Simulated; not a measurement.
# SrF6Cr, r2SCAN +U: a self-consistent calculation at fixed positions

Program: an electronic-structure code (development build), plane waves with its own PAW datasets. The cell matches entry 1525279 of the Crystallography Open Database, at 0.989 times its volume per atom.

## Input

Lengths are in Å, energies in eV and positions fractional. Keys for the starting density, mixing and convergence are left out.

```yaml
crystal:
  lattice:
    - [3.54127499, 2.04455454, 2.27915841]
    - [-3.54127499, 2.04455454, 2.27915841]
    - [0.0, -4.08910909, 2.27915841]
  atoms:
    - { symbol: Sr, position: [0.5, 0.5, 0.5] }
    - { symbol: F, position: [0.263, 0.888, 0.263] }
    - { symbol: F, position: [0.263, 0.263, 0.888] }
    - { symbol: F, position: [0.888, 0.263, 0.263] }
    - { symbol: F, position: [0.737, 0.112, 0.737] }
    - { symbol: F, position: [0.112, 0.737, 0.737] }
    - { symbol: F, position: [0.737, 0.737, 0.112] }
    - { symbol: Cr, position: [0.0, 0.0, 0.0] }
kpoints:
  mp_grid: { grid: [4, 4, 4], shift: [0.0, 0.0, 0.0] }
magnetization:
  spin_polarized: true
scf:
  occupations: { method: methfessel_paxton, width: 0.0115 }
hamiltonian:
  pseudopotentials: { kind: paw }
  xc: r2scan
  hubbard: { projectors: atomic, sites: [{ species: Cr, l: d, u_eff: 2.97 }] }
basis:
  ecutwfc: 500
```

## Result

- Free energy: -11802.4652 eV per cell, -1475.3082 eV per atom (its zero depends on the PAW datasets)
- Energy extrapolated to zero smearing: -11802.4652 eV per cell
- Valence electrons: 66
- k-points at the start of the run: 36 (the crystal's symmetry wasn't imposed)
- Spin: collinear
- Total spin moment of the cell: about 2.0 μB

Electrons near each atom are the smooth valence density's integral over a sphere (radii in Å: Sr 1.40, F 0.96, Cr 1.40). The spheres may overlap, only waves up to 11 Å⁻¹ are summed, and the values aren't ionic charges. The spin moments are the program's own, from other spheres that don't overlap.

| Atom | Electrons | Spin moment, μB |
|---|---|---|
| Sr 1 | 7.92 | 0.00 |
| F 2 | 6.77 | -0.01 |
| F 3 | 6.77 | -0.01 |
| F 4 | 6.78 | 0.01 |
| F 5 | 6.77 | -0.01 |
| F 6 | 6.78 | 0.01 |
| F 7 | 6.77 | -0.01 |
| Cr 8 | 15.62 | 1.64 |

Eigenvalues of the Hubbard occupation matrices (spin up; spin down):

- Cr 8 3d: 0.42 0.50 0.52 0.97 0.97; 0.24 0.25 0.30 0.46 0.46

Long-wave Fourier components of the smooth valence density, as its integral over the cell times exp(-iG·r), in electrons:

| h k l | d, Å | Re | Im |
|---|---|---|---|
| 0 1 0 | 4.566 | 12.1 | 0.00 |
| 1 0 0 | 4.566 | 12.1 | 0.00 |
| 0 0 1 | 4.566 | 12.1 | 0.00 |
| 1 -1 0 | 3.541 | 10.5 | 0.00 |
| 1 0 -1 | 3.541 | 10.5 | 0.00 |
| 0 1 -1 | 3.541 | 10.5 | 0.00 |
| 0 1 1 | 2.986 | 15.5 | 0.00 |
| 1 0 1 | 2.986 | 15.6 | 0.00 |
| 1 1 0 | 2.986 | 15.6 | 0.00 |
| 1 -1 -1 | 2.798 | 13.6 | 0.00 |
| 1 -1 1 | 2.798 | 13.7 | 0.00 |
| 1 1 -1 | 2.798 | 13.7 | 0.00 |
| 0 2 0 | 2.283 | -5.99 | 0.00 |
| 2 0 0 | 2.283 | -5.89 | 0.00 |

This state isn't known to be the ground state.
